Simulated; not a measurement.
# Sc6Bi8Cl2, a composed functional: a self-consistent calculation at fixed positions

Program: an electronic-structure code (development build), plane waves with its own PAW datasets. The cell is a known structure type with other elements put in, at an estimated volume. It was generated, and needn't be a real material.

## Input

Lengths are in Å, energies in eV and positions fractional. Keys for the starting density, mixing and convergence are left out.

```yaml
crystal:
  lattice:
    - [-4.14446, 4.14446, 5.736739]
    - [4.14446, -4.14446, 5.736739]
    - [4.14446, 4.14446, -5.736739]
  atoms:
    - { symbol: Sc, position: [0.25, 0.25, 0.0] }
    - { symbol: Sc, position: [0.75, 0.75, 0.0] }
    - { symbol: Sc, position: [0.66085, 0.83915, 0.5] }
    - { symbol: Sc, position: [0.83915, 0.33915, 0.1783] }
    - { symbol: Sc, position: [0.33915, 0.16085, 0.5] }
    - { symbol: Sc, position: [0.16085, 0.66085, 0.8217] }
    - { symbol: Bi, position: [0.34153, 0.55477, 0.5] }
    - { symbol: Bi, position: [0.55477, 0.05477, 0.21324] }
    - { symbol: Bi, position: [0.05477, 0.84153, 0.5] }
    - { symbol: Bi, position: [0.84153, 0.34153, 0.78676] }
    - { symbol: Bi, position: [0.15847, 0.65847, 0.21324] }
    - { symbol: Bi, position: [0.94523, 0.15847, 0.5] }
    - { symbol: Bi, position: [0.44523, 0.94523, 0.78676] }
    - { symbol: Bi, position: [0.65847, 0.44523, 0.5] }
    - { symbol: Cl, position: [0.0, 0.0, 0.0] }
    - { symbol: Cl, position: [0.5, 0.5, 0.0] }
kpoints:
  mp_grid: { grid: [3, 3, 3], shift: [0.5, 0.5, 0.5] }
magnetization:
  spin_polarized: false
scf:
  occupations: { method: gaussian, width: 0.0962 }
  lower_state_search: "off"
hamiltonian:
  pseudopotentials: { kind: paw }
  xc: { exchange: slater, correlation: lyp }
total_charge: -2
basis:
  ecutwfc: 420
```

## Result

- Free energy: -110206.5154 eV per cell, -6887.9072 eV per atom (its zero depends on the PAW datasets)
- Energy extrapolated to zero smearing: -110206.4937 eV per cell
- Valence electrons: 202
- k-points at the start of the run: 6
- Spin: not polarised

Electrons near each atom are the smooth valence density's integral over a sphere (radii in Å: Sc 1.40, Bi 1.40, Cl 1.28). The spheres may overlap, only waves up to 11 Å⁻¹ are summed, and the values aren't ionic charges.

| Atom | Electrons |
|---|---|
| Sc 1 | 9.55 |
| Sc 2 | 9.55 |
| Sc 3 | 9.43 |
| Sc 4 | 9.43 |
| Sc 5 | 9.43 |
| Sc 6 | 9.43 |
| Bi 7 | 13.28 |
| Bi 8 | 13.28 |
| Bi 9 | 13.28 |
| Bi 10 | 13.28 |
| Bi 11 | 13.28 |
| Bi 12 | 13.28 |
| Bi 13 | 13.28 |
| Bi 14 | 13.28 |
| Cl 15 | 6.17 |
| Cl 16 | 6.17 |

Long-wave Fourier components of the smooth valence density, as its integral over the cell times exp(-iG·r), in electrons:

| h k l | d, Å | Re | Im |
|---|---|---|---|
| 0 0 1 | 5.861 | -18.6 | 0.00 |
| 1 -1 0 | 5.861 | -18.6 | 0.00 |
| 1 1 -1 | 5.737 | -48.5 | 0.00 |
| 1 -1 1 | 4.144 | -7.39 | 0.00 |
| 1 -1 -1 | 4.144 | -7.39 | 0.00 |
| 0 2 -1 | 4.100 | 10.2 | 0.00 |
| 1 1 0 | 4.100 | 10.2 | 0.00 |
| 1 1 -2 | 4.100 | 10.2 | 0.00 |
| 2 0 -1 | 4.100 | 10.2 | 0.00 |
| 0 1 1 | 3.527 | -3.50 | 0.00 |
| 0 1 -2 | 3.527 | 3.50 | 0.00 |
| 1 0 1 | 3.527 | 3.50 | 0.00 |
| 1 0 -2 | 3.527 | -3.50 | 0.00 |
| 1 -2 0 | 3.527 | 3.50 | 0.00 |

This state isn't known to be the ground state.
